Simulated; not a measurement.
# Tm4InGe4Ni2, a composed functional: a self-consistent calculation at fixed positions

Program: an electronic-structure code (development build), plane waves with its own PAW datasets. The cell is a slab in vacuum. It was generated, and needn't be a real material.

## Input

Lengths are in Å, energies in eV and positions fractional. Keys for the starting density, mixing and convergence are left out.

```yaml
crystal:
  lattice:
    - [7.62867, 0.0, 0.0]
    - [-0.96991, -3.947179, 0.0]
    - [0.0, 0.0, 17.623221]
  atoms:
    - { symbol: Tm, position: [0.009485, 0.467908, 0.207013] }
    - { symbol: Tm, position: [0.443454, 0.710818, 0.27383] }
    - { symbol: Tm, position: [0.727461, 0.372048, 0.039817] }
    - { symbol: Tm, position: [0.393438, 0.71006, 0.077767] }
    - { symbol: In, position: [0.04299, 0.003438, 0.060033] }
    - { symbol: Ge, position: [0.691789, 0.315775, 0.334749] }
    - { symbol: Ge, position: [0.730271, 0.85046, 0.163636] }
    - { symbol: Ge, position: [0.305078, 0.127741, 0.187026] }
    - { symbol: Ge, position: [0.13871, 0.045281, 0.307624] }
    - { symbol: Ni, position: [0.612398, 0.310548, 0.193755] }
    - { symbol: Ni, position: [0.835181, 0.926819, 0.290137] }
kpoints:
  mp_grid: { grid: [3, 5, 1], shift: [0.5, 0.0, 0.0] }
magnetization:
  spin_polarized: false
scf:
  occupations: { method: gaussian, width: 0.0122 }
  lower_state_search: "off"
hamiltonian:
  pseudopotentials: { kind: paw }
  xc:
    exchange: { pbe: { weight: 1.0, kappa: 0.615, mu: 0.2686 } }
    correlation: pbesol
basis:
  ecutwfc: 420
```

## Result

- Free energy: -86549.1768 eV per cell, -7868.1070 eV per atom (its zero depends on the PAW datasets)
- Energy extrapolated to zero smearing: -86549.1749 eV per cell
- Valence electrons: 197
- k-points at the start of the run: 8
- Spin: not polarised

Electrons near each atom are the smooth valence density's integral over a sphere (radii in Å: Tm 1.40, In 1.40, Ge 1.40, Ni 1.38). The spheres may overlap, only waves up to 11 Å⁻¹ are summed, and the values aren't ionic charges.

| Atom | Electrons |
|---|---|
| Tm 1 | 21.05 |
| Tm 2 | 21.08 |
| Tm 3 | 20.97 |
| Tm 4 | 20.99 |
| In 5 | 11.54 |
| Ge 6 | 12.92 |
| Ge 7 | 13.43 |
| Ge 8 | 13.41 |
| Ge 9 | 13.05 |
| Ni 10 | 18.13 |
| Ni 11 | 17.94 |

Long-wave Fourier components of the smooth valence density, as its integral over the cell times exp(-iG·r), in electrons:

| h k l | d, Å | Re | Im |
|---|---|---|---|
| 0 0 1 | 17.623 | 58.7 | -149 |
| 0 0 2 | 8.812 | -59.8 | -45.2 |
| 1 0 0 | 7.408 | -13.6 | 24.7 |
| 1 0 1 | 6.829 | 6.61 | 14.9 |
| 1 0 -1 | 6.829 | -23.1 | -3.04 |
| 0 0 3 | 5.874 | 11.9 | 17.8 |
| 1 0 2 | 5.670 | -3.15 | 9.00 |
| 1 0 -2 | 5.670 | 1.67 | -9.95 |
| 1 0 3 | 4.603 | 2.88 | 18.5 |
| 1 0 -3 | 4.603 | 3.00 | 4.18 |
| 0 0 4 | 4.406 | 27.5 | -35.0 |
| 0 1 0 | 3.947 | -1.22 | -1.46 |
| 1 -1 0 | 3.890 | -6.48 | 0.19 |
| 0 1 1 | 3.852 | -11.3 | -3.19 |

This state isn't known to be the ground state.
